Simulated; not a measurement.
# Al8Ce2Ni2Bi2PrBeO4, PBE: a self-consistent calculation at fixed positions

Program: an electronic-structure code (development build), plane waves with its own PAW datasets. The cell is a stack of two films. It was generated, and needn't be a real material.

## Input

Lengths are in Å, energies in eV and positions fractional. Keys for the starting density, mixing and convergence are left out.

```yaml
crystal:
  lattice:
    - [9.713623, -0.004583, 0.003643]
    - [0.407704, 3.923861, 0.00054]
    - [0.003713, 0.000975, 9.903895]
  atoms:
    - { symbol: Al, position: [0.740153, 0.804273, 0.391648] }
    - { symbol: Al, position: [0.084706, 0.149738, 0.243618] }
    - { symbol: Al, position: [0.92127, 0.117245, 0.487109] }
    - { symbol: Al, position: [0.976238, 0.686772, 0.028394] }
    - { symbol: Ce, position: [0.278151, 0.468504, 0.133712] }
    - { symbol: Ce, position: [0.748835, 0.255462, 0.15272] }
    - { symbol: Al, position: [0.514375, 0.877847, 0.153292] }
    - { symbol: Al, position: [0.331693, 0.988083, 0.432303] }
    - { symbol: Al, position: [0.487702, 0.33381, 0.352368] }
    - { symbol: Al, position: [0.125513, 0.486614, 0.525297] }
    - { symbol: Ni, position: [0.691159, 0.287945, 0.555262] }
    - { symbol: Ni, position: [0.930006, 0.724281, 0.306137] }
    - { symbol: Bi, position: [0.270712, 0.139645, 0.699265] }
    - { symbol: Bi, position: [0.82855, 0.090579, 0.712069] }
    - { symbol: Pr, position: [0.544205, 0.586639, 0.853958] }
    - { symbol: Be, position: [0.050116, 0.676593, 0.846966] }
    - { symbol: O, position: [0.375223, 0.124324, 0.826227] }
    - { symbol: O, position: [0.405001, 0.593068, 0.683282] }
    - { symbol: O, position: [0.710142, 0.061451, 0.844284] }
    - { symbol: O, position: [0.704257, 0.631356, 0.706425] }
kpoints:
  mp_grid: { grid: [2, 5, 2], shift: [0.5, 0.0, 0.0] }
magnetization:
  spin_polarized: false
scf:
  occupations: { method: fermi_dirac }
  lower_state_search: "off"
hamiltonian:
  pseudopotentials: { kind: paw }
  xc: pbe
basis:
  ecutwfc: 420
```

## Result

- Free energy: -63206.7639 eV per cell, -3160.3382 eV per atom (its zero depends on the PAW datasets)
- Energy extrapolated to zero smearing: -63206.3143 eV per cell
- Valence electrons: 153
- k-points at the start of the run: 10
- Spin: not polarised

Electrons near each atom are the smooth valence density's integral over a sphere (radii in Å: Al 1.40, Ce 1.40, Ni 1.38, Bi 1.40, Pr 1.40, Be 1.31, O 0.95). The spheres may overlap, only waves up to 11 Å⁻¹ are summed, and the values aren't ionic charges.

| Atom | Electrons |
|---|---|
| Al 1 | 2.58 |
| Al 2 | 2.19 |
| Al 3 | 2.50 |
| Al 4 | 2.14 |
| Ce 5 | 9.44 |
| Ce 6 | 9.40 |
| Al 7 | 2.17 |
| Al 8 | 2.08 |
| Al 9 | 2.18 |
| Al 10 | 2.02 |
| Ni 11 | 18.10 |
| Ni 12 | 17.92 |
| Bi 13 | 13.98 |
| Bi 14 | 13.80 |
| Pr 15 | 10.57 |
| Be 16 | 1.64 |
| O 17 | 6.10 |
| O 18 | 5.63 |
| O 19 | 5.88 |
| O 20 | 5.70 |

Long-wave Fourier components of the smooth valence density, as its integral over the cell times exp(-iG·r), in electrons:

| h k l | d, Å | Re | Im |
|---|---|---|---|
| 0 0 1 | 9.904 | -13.5 | 21.4 |
| 1 0 0 | 9.662 | -7.14 | 27.7 |
| 1 0 1 | 6.918 | -9.47 | -39.7 |
| 1 0 -1 | 6.913 | -5.40 | 13.2 |
| 0 0 2 | 4.952 | -35.8 | -13.1 |
| 2 0 0 | 4.831 | -28.7 | 15.9 |
| 1 0 2 | 4.408 | -8.17 | 6.53 |
| 1 0 -2 | 4.406 | -5.83 | -2.27 |
| 2 0 1 | 4.343 | 13.1 | -19.1 |
| 2 0 -1 | 4.341 | 3.57 | 19.8 |
| 0 1 0 | 3.924 | -2.33 | -14.5 |
| 1 1 0 | 3.773 | 13.6 | 16.1 |
| 0 1 1 | 3.648 | 18.0 | 19.8 |
| 0 1 -1 | 3.648 | -20.9 | -4.80 |

This state isn't known to be the ground state.
